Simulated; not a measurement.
# Ca2B2O7, PBE: a self-consistent calculation at fixed positions

Program: an electronic-structure code (development build), plane waves with its own PAW datasets. The cell is a slab in vacuum. It was generated, and needn't be a real material.

## Input

Lengths are in Å, energies in eV and positions fractional. Keys for the starting density, mixing and convergence are left out.

```yaml
crystal:
  lattice:
    - [5.527907, 0.0, 0.0]
    - [-0.868941, -7.5693, 0.0]
    - [0.0, 0.0, 16.77231692]
  atoms:
    - { symbol: Ca, position: [0.307797, 0.652531, 0.43659046] }
    - { symbol: Ca, position: [0.591403, 0.989353, 0.5507836] }
    - { symbol: B, position: [0.198529, 0.168707, 0.4241974] }
    - { symbol: B, position: [0.630205, 0.440169, 0.56924511] }
    - { symbol: O, position: [0.821355, 0.598969, 0.58137157] }
    - { symbol: O, position: [0.273815, 0.148072, 0.510357] }
    - { symbol: O, position: [0.567456, 0.468793, 0.47183998] }
    - { symbol: O, position: [0.257913, 0.778706, 0.55227401] }
    - { symbol: O, position: [0.769343, 0.238341, 0.5724291] }
    - { symbol: O, position: [0.596793, 0.831712, 0.42434195] }
    - { symbol: O, position: [0.069567, 0.345931, 0.41862843] }
kpoints:
  mp_grid: { grid: [4, 3, 1], shift: [0.0, 0.5, 0.0] }
magnetization:
  spin_polarized: false
scf:
  occupations: { method: fermi_dirac }
hamiltonian:
  pseudopotentials: { kind: paw }
  xc: pbe
basis:
  ecutwfc: 420
efield:
  axis: 3
  dipole_correction: true
  amplitude: -0.029
```

## Result

- Free energy: -7905.7926 eV per cell, -718.7084 eV per atom (its zero depends on the PAW datasets)
- Energy extrapolated to zero smearing: -7905.4956 eV per cell
- Valence electrons: 68
- k-points at the start of the run: 7
- Spin: not polarised

Electrons near each atom are the smooth valence density's integral over a sphere (radii in Å: Ca 1.40, B 1.15, O 0.95). The spheres may overlap, only waves up to 11 Å⁻¹ are summed, and the values aren't ionic charges.

| Atom | Electrons |
|---|---|
| Ca 1 | 8.84 |
| Ca 2 | 8.61 |
| B 3 | 2.89 |
| B 4 | 2.89 |
| O 5 | 5.43 |
| O 6 | 5.53 |
| O 7 | 5.42 |
| O 8 | 5.36 |
| O 9 | 5.45 |
| O 10 | 5.44 |
| O 11 | 5.44 |

Long-wave Fourier components of the smooth valence density, as its integral over the cell times exp(-iG·r), in electrons:

| h k l | d, Å | Re | Im |
|---|---|---|---|
| 0 0 1 | 16.772 | -61.9 | 0.37 |
| 0 0 2 | 8.386 | 45.7 | -0.95 |
| 0 1 0 | 7.569 | -3.40 | 2.43 |
| 0 1 1 | 6.899 | 3.65 | 0.69 |
| 0 1 -1 | 6.899 | 1.60 | -4.88 |
| 0 1 2 | 5.619 | -2.57 | -4.42 |
| 0 1 -2 | 5.619 | 1.29 | 6.60 |
| 0 0 3 | 5.591 | -24.3 | 1.81 |
| 1 0 0 | 5.492 | -12.8 | -0.82 |
| 1 0 1 | 5.219 | 5.03 | 1.57 |
| 1 0 -1 | 5.219 | 19.9 | 1.23 |
| 1 -1 0 | 4.708 | -9.70 | 7.50 |
| 1 0 2 | 4.594 | 1.12 | -3.26 |
| 1 0 -2 | 4.594 | -23.9 | -2.52 |

This state isn't known to be the ground state.
